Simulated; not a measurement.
# Li4Ge2Y, PBE: a self-consistent calculation at fixed positions

Program: an electronic-structure code (development build), plane waves with its own PAW datasets. The cell is a known structure type with other elements put in, then strained and with its atoms displaced. It was generated, and needn't be a real material.

## Input

Lengths are in Å, energies in eV and positions fractional. Keys for the starting density, mixing and convergence are left out.

```yaml
crystal:
  lattice:
    - [4.578471, -0.08677, 0.157063]
    - [-2.36438, 4.36832, 0.039937]
    - [-2.112657, 1.660639, 6.132564]
  atoms:
    - { symbol: Li, position: [0.743035, 0.222382, 0.352303] }
    - { symbol: Li, position: [0.191204, 0.77682, 0.593361] }
    - { symbol: Li, position: [0.879989, 0.113076, 0.769188] }
    - { symbol: Li, position: [0.043413, 0.964475, 0.182438] }
    - { symbol: Ge, position: [0.662452, 0.379998, 0.918248] }
    - { symbol: Ge, position: [0.382868, 0.661634, 0.102223] }
    - { symbol: "Y", position: [0.479557, 0.462487, 0.509799] }
kpoints:
  mp_grid: { grid: [5, 4, 3], shift: [0.5, 0.0, 0.5] }
magnetization:
  spin_polarized: false
scf:
  occupations: { method: fermi_dirac }
  lower_state_search: "off"
hamiltonian:
  pseudopotentials: { kind: paw }
  xc: pbe
basis:
  ecutwfc: 420
```

## Result

- Free energy: -13256.1706 eV per cell, -1893.7387 eV per atom (its zero depends on the PAW datasets)
- Energy extrapolated to zero smearing: -13256.1039 eV per cell
- Valence electrons: 51
- k-points at the start of the run: 31
- Spin: not polarised

Electrons near each atom are the smooth valence density's integral over a sphere (radii in Å: Li 1.40, Ge 1.40, Y 1.40). The spheres may overlap, only waves up to 11 Å⁻¹ are summed, and the values aren't ionic charges.

| Atom | Electrons |
|---|---|
| Li 1 | 2.88 |
| Li 2 | 2.80 |
| Li 3 | 2.82 |
| Li 4 | 2.75 |
| Ge 5 | 12.86 |
| Ge 6 | 12.84 |
| Y 7 | 9.20 |

Long-wave Fourier components of the smooth valence density, as its integral over the cell times exp(-iG·r), in electrons:

| h k l | d, Å | Re | Im |
|---|---|---|---|
| 0 0 1 | 6.154 | 9.77 | -1.25 |
| 0 1 0 | 4.151 | -16.6 | -0.77 |
| 0 1 1 | 4.000 | 4.00 | 0.77 |
| 1 -1 -1 | 3.978 | -16.5 | 0.90 |
| 1 0 0 | 3.956 | -16.5 | 2.25 |
| 1 -1 0 | 3.799 | 0.56 | -0.38 |
| 1 0 -1 | 3.541 | 3.37 | 1.48 |
| 1 0 1 | 3.148 | -12.1 | 4.67 |
| 0 0 2 | 3.077 | 10.0 | -2.52 |
| 0 1 -1 | 3.066 | -12.2 | 2.77 |
| 1 -1 -2 | 3.017 | -12.8 | -2.25 |
| 0 1 2 | 2.889 | 4.78 | -1.68 |
| 1 -1 1 | 2.793 | 3.40 | 0.03 |
| 1 0 -2 | 2.596 | 5.27 | -1.53 |

This state isn't known to be the ground state.
